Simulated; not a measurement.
# Re4Co4B4, r2SCAN: a self-consistent calculation at fixed positions

Program: an electronic-structure code (development build), plane waves with its own PAW datasets. The cell is disordered. It was generated, and needn't be a real material.

## Input

Lengths are in Å, energies in eV and positions fractional. Keys for the starting density, mixing and convergence are left out.

```yaml
crystal:
  lattice:
    - [5.467319, 2.106965, -0.484008]
    - [0.053005, 4.424668, -0.283258]
    - [-0.581186, -0.673589, 5.241817]
  atoms:
    - { symbol: Re, position: [0.646118, 0.575647, 0.884431] }
    - { symbol: Re, position: [0.8643, 0.620664, 0.542879] }
    - { symbol: Re, position: [0.984522, 0.172204, 0.198744] }
    - { symbol: Re, position: [0.101658, 0.583012, 0.027886] }
    - { symbol: Co, position: [0.417751, 0.78087, 0.344475] }
    - { symbol: Co, position: [0.631692, 0.26611, 0.426094] }
    - { symbol: Co, position: [0.24987, 0.217232, 0.67384] }
    - { symbol: Co, position: [0.949039, 0.087059, 0.746267] }
    - { symbol: B, position: [0.276988, 0.76376, 0.686983] }
    - { symbol: B, position: [0.604772, 0.03714, 0.696938] }
    - { symbol: B, position: [0.232026, 0.492531, 0.418468] }
    - { symbol: B, position: [0.783475, 0.861405, 0.204289] }
kpoints:
  mp_grid: { grid: [4, 5, 4], shift: [0.5, 0.0, 0.5] }
magnetization:
  spin_polarized: false
scf:
  occupations: { method: fermi_dirac }
  lower_state_search: "off"
hamiltonian:
  pseudopotentials: { kind: paw }
  xc: r2scan
basis:
  ecutwfc: 500
```

## Result

- Free energy: -64668.3962 eV per cell, -5389.0330 eV per atom (its zero depends on the PAW datasets)
- Energy extrapolated to zero smearing: -64668.2508 eV per cell
- Valence electrons: 140
- k-points at the start of the run: 40
- Spin: not polarised

Electrons near each atom are the smooth valence density's integral over a sphere (radii in Å: Re 1.40, Co 1.39, B 1.15). The spheres may overlap, only waves up to 11 Å⁻¹ are summed, and the values aren't ionic charges.

| Atom | Electrons |
|---|---|
| Re 1 | 14.22 |
| Re 2 | 14.69 |
| Re 3 | 14.39 |
| Re 4 | 14.32 |
| Co 5 | 17.38 |
| Co 6 | 17.83 |
| Co 7 | 18.07 |
| Co 8 | 18.23 |
| B 9 | 3.33 |
| B 10 | 3.32 |
| B 11 | 3.46 |
| B 12 | 3.45 |

Long-wave Fourier components of the smooth valence density, as its integral over the cell times exp(-iG·r), in electrons:

| h k l | d, Å | Re | Im |
|---|---|---|---|
| 1 0 0 | 5.371 | 12.0 | 5.18 |
| 0 0 1 | 5.141 | -19.3 | 7.93 |
| 0 1 0 | 4.084 | -3.57 | -10.6 |
| 1 0 -1 | 4.082 | 15.4 | -15.7 |
| 1 1 0 | 3.981 | 7.97 | -17.1 |
| 1 1 -1 | 3.596 | 1.43 | 11.1 |
| 1 0 1 | 3.430 | 16.0 | 9.02 |
| 0 1 -1 | 3.397 | -18.8 | 5.89 |
| 0 1 1 | 3.030 | 5.86 | 13.2 |
| 1 1 1 | 2.834 | 0.84 | -9.74 |
| 1 -1 0 | 2.816 | 4.90 | 6.34 |
| 2 1 0 | 2.716 | -4.67 | 21.4 |
| 2 1 -1 | 2.699 | 34.3 | -16.4 |
| 2 0 0 | 2.686 | 5.96 | -0.31 |

This state isn't known to be the ground state.
